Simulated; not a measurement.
# Ba2H2Si2Ga2B, a composed functional: a self-consistent calculation at fixed positions

Program: an electronic-structure code (development build), plane waves with its own PAW datasets. The cell is a crystal's, with a point defect. It was generated, and needn't be a real material.

## Input

Lengths are in Å, energies in eV and positions fractional. Keys for the starting density, mixing and convergence are left out.

```yaml
crystal:
  lattice:
    - [4.556246, 0.094937, -5.396062]
    - [-2.191573, 3.816605, 0.003536]
    - [4.40321, 0.016587, 5.271158]
  atoms:
    - { symbol: Ba, position: [0.01904, 0.995528, 0.003917] }
    - { symbol: Ba, position: [0.512207, 0.013292, 0.500982] }
    - { symbol: H, position: [0.412541, 0.390206, 0.30271] }
    - { symbol: H, position: [0.899822, 0.333474, 0.769896] }
    - { symbol: Si, position: [0.446319, 0.68949, 0.856696] }
    - { symbol: Si, position: [0.965337, 0.731387, 0.390448] }
    - { symbol: Ga, position: [0.054303, 0.322975, 0.600877] }
    - { symbol: Ga, position: [0.543567, 0.343247, 0.085589] }
    - { symbol: B, position: [0.244674, 0.207281, 0.777465] }
kpoints:
  mp_grid: { grid: [3, 5, 3], shift: [0.0, 0.0, 0.5] }
magnetization:
  spin_polarized: false
scf:
  occupations: { method: fermi_dirac }
  lower_state_search: "off"
hamiltonian:
  pseudopotentials: { kind: paw }
  xc:
    exchange: { pbe: { weight: 1.0, kappa: 1.016, mu: 0.2713 } }
    correlation: { pbe: { weight: 1.0, beta: 0.0597 } }
basis:
  ecutwfc: 420
```

## Result

- Free energy: -21122.1660 eV per cell, -2346.9073 eV per atom (its zero depends on the PAW datasets)
- Energy extrapolated to zero smearing: -21122.0964 eV per cell
- Valence electrons: 59
- k-points at the start of the run: 23
- Spin: not polarised

Electrons near each atom are the smooth valence density's integral over a sphere (radii in Å: Ba 1.40, H 0.66, Si 1.40, Ga 1.40, B 1.15). The spheres may overlap, only waves up to 11 Å⁻¹ are summed, and the values aren't ionic charges.

| Atom | Electrons |
|---|---|
| Ba 1 | 7.43 |
| Ba 2 | 7.40 |
| H 3 | 0.67 |
| H 4 | 0.69 |
| Si 5 | 3.39 |
| Si 6 | 3.11 |
| Ga 7 | 12.43 |
| Ga 8 | 11.97 |
| B 9 | 2.88 |

Long-wave Fourier components of the smooth valence density, as its integral over the cell times exp(-iG·r), in electrons:

| h k l | d, Å | Re | Im |
|---|---|---|---|
| 1 0 0 | 6.404 | -0.05 | -3.93 |
| 0 0 1 | 6.214 | 0.39 | 3.81 |
| 1 0 -1 | 5.332 | -14.1 | -6.36 |
| 1 -1 0 | 4.071 | 4.34 | -0.69 |
| 0 1 -1 | 4.066 | -4.37 | -0.47 |
| 1 0 1 | 3.911 | -3.22 | 12.7 |
| 0 1 0 | 3.843 | -1.68 | -17.4 |
| 1 -1 1 | 3.828 | -0.29 | -16.8 |
| 2 0 -1 | 3.275 | -0.41 | 1.61 |
| 2 0 0 | 3.202 | 24.0 | -9.68 |
| 1 0 -2 | 3.198 | -1.42 | 2.47 |
| 1 1 -1 | 3.139 | 8.88 | 16.0 |
| 2 -1 0 | 3.135 | 7.90 | 12.8 |
| 0 0 2 | 3.107 | 11.6 | -13.6 |

This state isn't known to be the ground state.
